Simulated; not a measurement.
# Al8Ag8Te16, PBE: a self-consistent calculation at fixed positions

Program: an electronic-structure code (development build), plane waves with its own PAW datasets. The cell is a slab in vacuum. It was generated, and needn't be a real material.

## Input

Lengths are in Å, energies in eV and positions fractional. Keys for the starting density, mixing and convergence are left out.

```yaml
crystal:
  lattice:
    - [7.210196, 0.0, 0.0]
    - [2.810784, -5.475731, 0.0]
    - [0.0, 0.0, 37.56754491]
  atoms:
    - { symbol: Al, position: [0.077728, 0.435801, 0.24077504] }
    - { symbol: Al, position: [0.490691, 0.202538, 0.3834892] }
    - { symbol: Al, position: [0.899907, 0.945311, 0.52739415] }
    - { symbol: Al, position: [0.309419, 0.731059, 0.6698964] }
    - { symbol: Al, position: [0.875485, 0.52174, 0.34807236] }
    - { symbol: Al, position: [0.29077, 0.265583, 0.48794401] }
    - { symbol: Al, position: [0.690605, 0.012267, 0.63497943] }
    - { symbol: Al, position: [0.105736, 0.778061, 0.77374087] }
    - { symbol: Ag, position: [0.304866, 0.812351, 0.31310287] }
    - { symbol: Ag, position: [0.685083, 0.568222, 0.44979785] }
    - { symbol: Ag, position: [0.10261, 0.340672, 0.59322558] }
    - { symbol: Ag, position: [0.499365, 0.099356, 0.73613714] }
    - { symbol: Ag, position: [0.661064, 0.148266, 0.27816869] }
    - { symbol: Ag, position: [0.07959, 0.88, 0.42056047] }
    - { symbol: Ag, position: [0.495596, 0.659435, 0.56071555] }
    - { symbol: Ag, position: [0.900472, 0.405139, 0.70079909] }
    - { symbol: Te, position: [0.767914, 0.37952, 0.22625913] }
    - { symbol: Te, position: [0.208752, 0.097205, 0.36645405] }
    - { symbol: Te, position: [0.587581, 0.864055, 0.50770394] }
    - { symbol: Te, position: [0.026841, 0.620501, 0.64639837] }
    - { symbol: Te, position: [0.396951, 0.034057, 0.26436906] }
    - { symbol: Te, position: [0.754165, 0.834343, 0.4031794] }
    - { symbol: Te, position: [0.197953, 0.529863, 0.54591167] }
    - { symbol: Te, position: [0.631571, 0.275141, 0.68366705] }
    - { symbol: Te, position: [0.988974, 0.729455, 0.29631403] }
    - { symbol: Te, position: [0.408695, 0.451453, 0.4353408] }
    - { symbol: Te, position: [0.781494, 0.233543, 0.5797936] }
    - { symbol: Te, position: [0.196248, 0.987689, 0.71775817] }
    - { symbol: Te, position: [0.605568, 0.397707, 0.32940723] }
    - { symbol: Te, position: [0.002968, 0.150662, 0.47087988] }
    - { symbol: Te, position: [0.397106, 0.946931, 0.61592673] }
    - { symbol: Te, position: [0.811227, 0.678886, 0.75688321] }
kpoints:
  mp_grid: { grid: [3, 4, 1], shift: [0.0, 0.0, 0.0] }
magnetization:
  spin_polarized: false
scf:
  occupations: { method: cold, width: 0.1384 }
  lower_state_search: "off"
hamiltonian:
  pseudopotentials: { kind: paw }
  xc: pbe
efield:
  axis: 3
  dipole_correction: true
basis:
  ecutwfc: 420
```

## Result

- Free energy: -176701.2464 eV per cell, -5521.9139 eV per atom (its zero depends on the PAW datasets)
- Energy extrapolated to zero smearing: -176701.2375 eV per cell
- Valence electrons: 432
- k-points at the start of the run: 7
- Spin: not polarised

Electrons near each atom are the smooth valence density's integral over a sphere (radii in Å: Al 1.40, Ag 1.40, Te 1.40). The spheres may overlap, only waves up to 11 Å⁻¹ are summed, and the values aren't ionic charges.

| Atom | Electrons |
|---|---|
| Al 1 | 2.01 |
| Al 2 | 2.61 |
| Al 3 | 2.14 |
| Al 4 | 2.34 |
| Al 5 | 2.11 |
| Al 6 | 2.21 |
| Al 7 | 2.45 |
| Al 8 | 1.83 |
| Ag 9 | 18.39 |
| Ag 10 | 18.34 |
| Ag 11 | 18.48 |
| Ag 12 | 18.11 |
| Ag 13 | 18.53 |
| Ag 14 | 18.36 |
| Ag 15 | 18.31 |
| Ag 16 | 18.33 |
| Te 17 | 14.13 |
| Te 18 | 14.32 |
| Te 19 | 14.32 |
| Te 20 | 14.34 |
| Te 21 | 14.31 |
| Te 22 | 14.43 |
| Te 23 | 14.40 |
| Te 24 | 14.42 |
| Te 25 | 14.26 |
| Te 26 | 14.45 |
| Te 27 | 14.31 |
| Te 28 | 14.43 |
| Te 29 | 14.45 |
| Te 30 | 14.37 |
| Te 31 | 14.40 |
| Te 32 | 14.23 |

Long-wave Fourier components of the smooth valence density, as its integral over the cell times exp(-iG·r), in electrons:

| h k l | d, Å | Re | Im |
|---|---|---|---|
| 0 0 1 | 37.568 | -240 | -4.65 |
| 0 0 2 | 18.784 | -49.7 | -0.56 |
| 0 0 3 | 12.523 | 73.1 | 3.09 |
| 0 0 4 | 9.392 | 44.7 | 0.80 |
| 0 0 5 | 7.513 | -29.6 | -2.99 |
| 1 0 0 | 6.415 | -13.1 | 18.4 |
| 1 0 1 | 6.323 | 6.24 | 22.2 |
| 1 0 -1 | 6.323 | 3.15 | -12.7 |
| 0 0 6 | 6.261 | -72.9 | 11.4 |
| 1 0 2 | 6.070 | 4.87 | -26.9 |
| 1 0 -2 | 6.070 | 5.54 | -11.1 |
| 1 0 3 | 5.709 | 18.9 | -33.4 |
| 1 0 -3 | 5.709 | -7.78 | -0.32 |
| 1 1 0 | 5.621 | -0.19 | -36.6 |

This state isn't known to be the ground state.
